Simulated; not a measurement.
# Y4, r2SCAN: a self-consistent calculation at fixed positions

Program: an electronic-structure code (development build), plane waves with its own PAW datasets. The system is an isolated atom, molecule or cluster in a periodic box.

## Input

Lengths are in Å, energies in eV and positions fractional. Keys for the starting density, mixing and convergence are left out.

```yaml
crystal:
  lattice:
    - [14.074272, 0.0, 0.0]
    - [0.0, 13.768381, 0.0]
    - [0.0, 0.0, 10.910967]
  atoms:
    - { symbol: "Y", position: [0.547004019, 0.428476468, 0.387019713] }
    - { symbol: "Y", position: [0.579402047, 0.69330023, 0.405922869] }
    - { symbol: "Y", position: [0.300033933, 0.371641643, 0.451455003] }
    - { symbol: "Y", position: [0.699966067, 0.30669977, 0.612980287] }
kpoints:
  mp_grid: { grid: [1, 1, 1], shift: [0.0, 0.0, 0.0] }
magnetization:
  spin_polarized: false
scf:
  occupations: { method: fermi_dirac, width: 0.024 }
  lower_state_search: "off"
hamiltonian:
  pseudopotentials: { kind: paw }
  xc: r2scan
basis:
  ecutwfc: 500
```

## Result

- Free energy: -15423.8936 eV per cell, -3855.9734 eV per atom (its zero depends on the PAW datasets)
- Energy extrapolated to zero smearing: -15423.8918 eV per cell
- Valence electrons: 44
- k-points at the start of the run: 1
- Spin: not polarised

Electrons near each atom are the smooth valence density's integral over a sphere (radii in Å: Y 1.40). The spheres may overlap, only waves up to 11 Å⁻¹ are summed, and the values aren't ionic charges.

| Atom | Electrons |
|---|---|
| Y 1 | 8.70 |
| Y 2 | 8.64 |
| Y 3 | 8.65 |
| Y 4 | 8.65 |

Long-wave Fourier components of the smooth valence density, as its integral over the cell times exp(-iG·r), in electrons:

| h k l | d, Å | Re | Im |
|---|---|---|---|
| 1 0 0 | 14.074 | -25.8 | 8.03 |
| 0 1 0 | 13.768 | -24.1 | -12.1 |
| 0 0 1 | 10.911 | -33.6 | -8.70 |
| 1 1 0 | 9.842 | 13.9 | 0.08 |
| 1 -1 0 | 9.842 | 16.2 | -2.25 |
| 1 0 1 | 8.623 | 15.1 | 5.44 |
| 1 0 -1 | 8.623 | 23.8 | -14.0 |
| 0 1 1 | 8.551 | 24.7 | 16.7 |
| 0 1 -1 | 8.551 | 12.5 | 1.88 |
| 1 1 1 | 7.308 | -10.5 | 0.98 |
| 1 1 -1 | 7.308 | -7.57 | -2.99 |
| 1 -1 1 | 7.308 | -9.28 | -14.9 |
| 1 -1 -1 | 7.308 | -17.8 | 16.1 |
| 2 0 0 | 7.037 | -1.92 | -12.6 |

This state isn't known to be the ground state.
